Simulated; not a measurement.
# LuS2Sr, a composed functional: a self-consistent calculation at fixed positions

Program: an electronic-structure code (development build), plane waves with its own PAW datasets. The cell is a known structure type with other elements put in, then strained and with its atoms displaced. It was generated, and needn't be a real material.

## Input

Lengths are in Å, energies in eV and positions fractional. Keys for the starting density, mixing and convergence are left out.

```yaml
crystal:
  lattice:
    - [1.988406, 3.424997, -0.016929]
    - [-2.034139, 3.451401, 0.038046]
    - [-0.089618, -2.268876, 7.435764]
  atoms:
    - { symbol: Lu, position: [0.509809, 0.408388, 0.480429] }
    - { symbol: S, position: [0.236754, 0.195501, 0.728199] }
    - { symbol: S, position: [0.757025, 0.75819, 0.311238] }
    - { symbol: Sr, position: [0.99926, 0.03348, 0.99451] }
kpoints:
  mp_grid: { grid: [5, 5, 3], shift: [0.0, 0.5, 0.0] }
magnetization:
  spin_polarized: false
scf:
  occupations: { method: fermi_dirac }
  lower_state_search: "off"
hamiltonian:
  pseudopotentials: { kind: paw }
  xc:
    exchange: { pbe: { weight: 1.0, kappa: 0.801, mu: 0.2023 } }
    correlation: pbe
basis:
  ecutwfc: 420
```

## Result

- Free energy: -20047.0729 eV per cell, -5011.7682 eV per atom (its zero depends on the PAW datasets)
- Energy extrapolated to zero smearing: -20047.0389 eV per cell
- Valence electrons: 47
- k-points at the start of the run: 38
- Spin: not polarised

Electrons near each atom are the smooth valence density's integral over a sphere (radii in Å: Lu 1.40, S 1.32, Sr 1.40). The spheres may overlap, only waves up to 11 Å⁻¹ are summed, and the values aren't ionic charges.

| Atom | Electrons |
|---|---|
| Lu 1 | 22.87 |
| S 2 | 5.32 |
| S 3 | 5.45 |
| Sr 4 | 8.05 |

Long-wave Fourier components of the smooth valence density, as its integral over the cell times exp(-iG·r), in electrons:

| h k l | d, Å | Re | Im |
|---|---|---|---|
| 0 0 1 | 7.441 | -17.2 | -2.16 |
| 0 0 2 | 3.720 | 18.2 | 6.63 |
| 0 1 0 | 3.463 | -8.94 | -11.0 |
| 1 0 0 | 3.400 | -12.6 | 1.14 |
| 1 1 -1 | 3.395 | -11.8 | -8.23 |
| 1 0 -1 | 3.317 | 16.9 | -4.42 |
| 0 1 -1 | 3.307 | 15.2 | 4.98 |
| 1 1 0 | 3.291 | 14.8 | 6.88 |
| 0 1 1 | 2.996 | 22.4 | 10.3 |
| 1 1 -2 | 2.919 | 25.1 | 5.25 |
| 1 0 1 | 2.909 | 26.0 | 0.70 |
| 1 0 -2 | 2.759 | -9.45 | 5.21 |
| 1 1 1 | 2.732 | -6.75 | -10.3 |
| 0 1 -2 | 2.715 | -10.1 | -5.88 |

This state isn't known to be the ground state.
